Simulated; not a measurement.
# Re6Ge6Zr, a composed functional: a self-consistent calculation at fixed positions

Program: an electronic-structure code (development build), plane waves with its own PAW datasets. The cell is a known structure type with other elements put in, then strained and with its atoms displaced. It was generated, and needn't be a real material.

## Input

Lengths are in Å, energies in eV and positions fractional. Keys for the starting density, mixing and convergence are left out.

```yaml
crystal:
  lattice:
    - [2.679348, 4.662279, 0.020385]
    - [-2.534252, 4.578508, -0.014752]
    - [0.055378, 0.005126, 8.258303]
  atoms:
    - { symbol: Re, position: [0.511895, 0.517902, 0.256294] }
    - { symbol: Re, position: [0.518859, 0.969665, 0.26006] }
    - { symbol: Re, position: [0.971501, 0.523176, 0.255156] }
    - { symbol: Re, position: [0.988882, 0.505301, 0.743802] }
    - { symbol: Re, position: [0.481373, 0.006686, 0.752428] }
    - { symbol: Re, position: [0.508594, 0.48492, 0.74792] }
    - { symbol: Ge, position: [0.311958, 0.344319, 0.499642] }
    - { symbol: Ge, position: [0.672066, 0.668146, 0.494999] }
    - { symbol: Zr, position: [0.986768, 0.013908, 0.491711] }
    - { symbol: Ge, position: [0.985005, 0.991728, 0.159569] }
    - { symbol: Ge, position: [0.007614, 0.991507, 0.826698] }
    - { symbol: Ge, position: [0.349365, 0.310589, 0.010748] }
    - { symbol: Ge, position: [0.666843, 0.691334, 0.987101] }
kpoints:
  mp_grid: { grid: [4, 4, 2], shift: [0.0, 0.0, 0.0] }
magnetization:
  spin_polarized: false
scf:
  occupations: { method: fermi_dirac }
  lower_state_search: "off"
hamiltonian:
  pseudopotentials: { kind: paw }
  xc: { exchange: { b88: 0.28, pbe: 0.72 }, correlation: pbe }
basis:
  ecutwfc: 420
```

## Result

- Free energy: -95242.6658 eV per cell, -7326.3589 eV per atom (its zero depends on the PAW datasets)
- Energy extrapolated to zero smearing: -95242.5037 eV per cell
- Valence electrons: 186
- k-points at the start of the run: 20
- Spin: not polarised

Electrons near each atom are the smooth valence density's integral over a sphere (radii in Å: Re 1.40, Ge 1.40, Zr 1.40). The spheres may overlap, only waves up to 11 Å⁻¹ are summed, and the values aren't ionic charges.

| Atom | Electrons |
|---|---|
| Re 1 | 14.16 |
| Re 2 | 14.39 |
| Re 3 | 14.26 |
| Re 4 | 14.10 |
| Re 5 | 14.20 |
| Re 6 | 14.05 |
| Ge 7 | 13.56 |
| Ge 8 | 13.84 |
| Zr 9 | 10.04 |
| Ge 10 | 13.17 |
| Ge 11 | 13.18 |
| Ge 12 | 13.30 |
| Ge 13 | 13.51 |

Long-wave Fourier components of the smooth valence density, as its integral over the cell times exp(-iG·r), in electrons:

| h k l | d, Å | Re | Im |
|---|---|---|---|
| 0 0 1 | 8.258 | 0.03 | -0.21 |
| 1 1 0 | 4.619 | -17.6 | -1.84 |
| 1 0 0 | 4.602 | -13.6 | 5.79 |
| 0 1 0 | 4.478 | -11.7 | 4.92 |
| 0 0 2 | 4.129 | -22.9 | 3.09 |
| 1 0 1 | 4.041 | 5.26 | 0.87 |
| 1 1 1 | 4.032 | 3.25 | 2.31 |
| 1 1 -1 | 4.029 | 3.25 | 1.56 |
| 1 0 -1 | 3.999 | -3.06 | 0.15 |
| 0 1 -1 | 3.955 | 3.26 | 0.34 |
| 0 1 1 | 3.918 | 12.2 | 0.91 |
| 1 0 2 | 3.092 | -7.52 | -5.28 |
| 1 1 2 | 3.080 | -4.27 | 1.47 |
| 1 1 -2 | 3.077 | -12.9 | 4.58 |

This state isn't known to be the ground state.
